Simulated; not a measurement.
# MnCl2, a composed functional: a self-consistent calculation at fixed positions

Program: an electronic-structure code (development build), plane waves with its own PAW datasets. The cell is a known structure type with other elements put in, at an estimated volume. It was generated, and needn't be a real material.

## Input

Lengths are in Å, energies in eV and positions fractional. Keys for the starting density, mixing and convergence are left out.

```yaml
crystal:
  lattice:
    - [3.800863, 0.0, 0.0]
    - [-1.900432, 3.291644, 0.0]
    - [-1.900432, 1.097215, 5.96382]
  atoms:
    - { symbol: Mn, position: [0.0, 0.0, 0.0], spin: 4.5 }
    - { symbol: Cl, position: [0.25, 0.75, 0.75] }
    - { symbol: Cl, position: [0.75, 0.25, 0.25] }
kpoints:
  mp_grid: { grid: [3, 3, 2], shift: [0, 0, 0] }
magnetization:
  spin_polarized: true
scf:
  occupations: { method: fermi_dirac }
hamiltonian:
  pseudopotentials: { kind: paw }
  xc: { preset: r2scan0, exx: 0.333 }
basis:
  ecutwfc: 500
```

## Result

The hybrid ran on the mesh above. Its free energy and density were then corrected to a 6×6×3 mesh, by adding the change that an r2SCAN run showed between the two meshes.

- Free energy: -6074.4643 eV per cell, -2024.8214 eV per atom (its zero depends on the PAW datasets)
- Valence electrons: 29
- k-points at the start of the run: 8
- Spin: collinear
- Total spin moment of the cell: about 5.0 μB

Electrons near each atom are the smooth valence density's integral over a sphere (radii in Å: Mn 1.40, Cl 1.28). The spheres may overlap, only waves up to 11 Å⁻¹ are summed, and the values aren't ionic charges. The spin moments are the program's own, from other spheres that don't overlap.

| Atom | Electrons | Spin moment, μB |
|---|---|---|
| Mn 1 | 13.60 | 4.65 |
| Cl 2 | 6.24 | 0.06 |
| Cl 3 | 6.24 | 0.06 |

Long-wave Fourier components of the smooth valence density, as its integral over the cell times exp(-iG·r), in electrons:

| h k l | d, Å | Re | Im |
|---|---|---|---|
| 0 0 1 | 5.964 | 13.2 | 0.00 |
| 0 1 0 | 3.237 | 10.6 | 0.00 |
| 1 0 0 | 3.237 | 10.6 | 0.00 |
| 1 -1 -1 | 3.237 | 10.6 | 0.00 |
| 0 1 1 | 3.089 | 3.09 | 0.00 |
| 1 -1 0 | 3.089 | 3.09 | 0.00 |
| 1 0 -1 | 3.089 | 3.09 | 0.00 |
| 0 0 2 | 2.982 | 3.32 | 0.00 |
| 0 1 -1 | 2.651 | 15.3 | 0.00 |
| 1 0 1 | 2.651 | 15.3 | 0.00 |
| 1 -1 -2 | 2.651 | 15.3 | 0.00 |
| 0 1 2 | 2.423 | 8.85 | 0.00 |
| 1 0 -2 | 2.423 | 8.85 | 0.00 |
| 1 -1 1 | 2.423 | 8.85 | 0.00 |

This state isn't known to be the ground state.
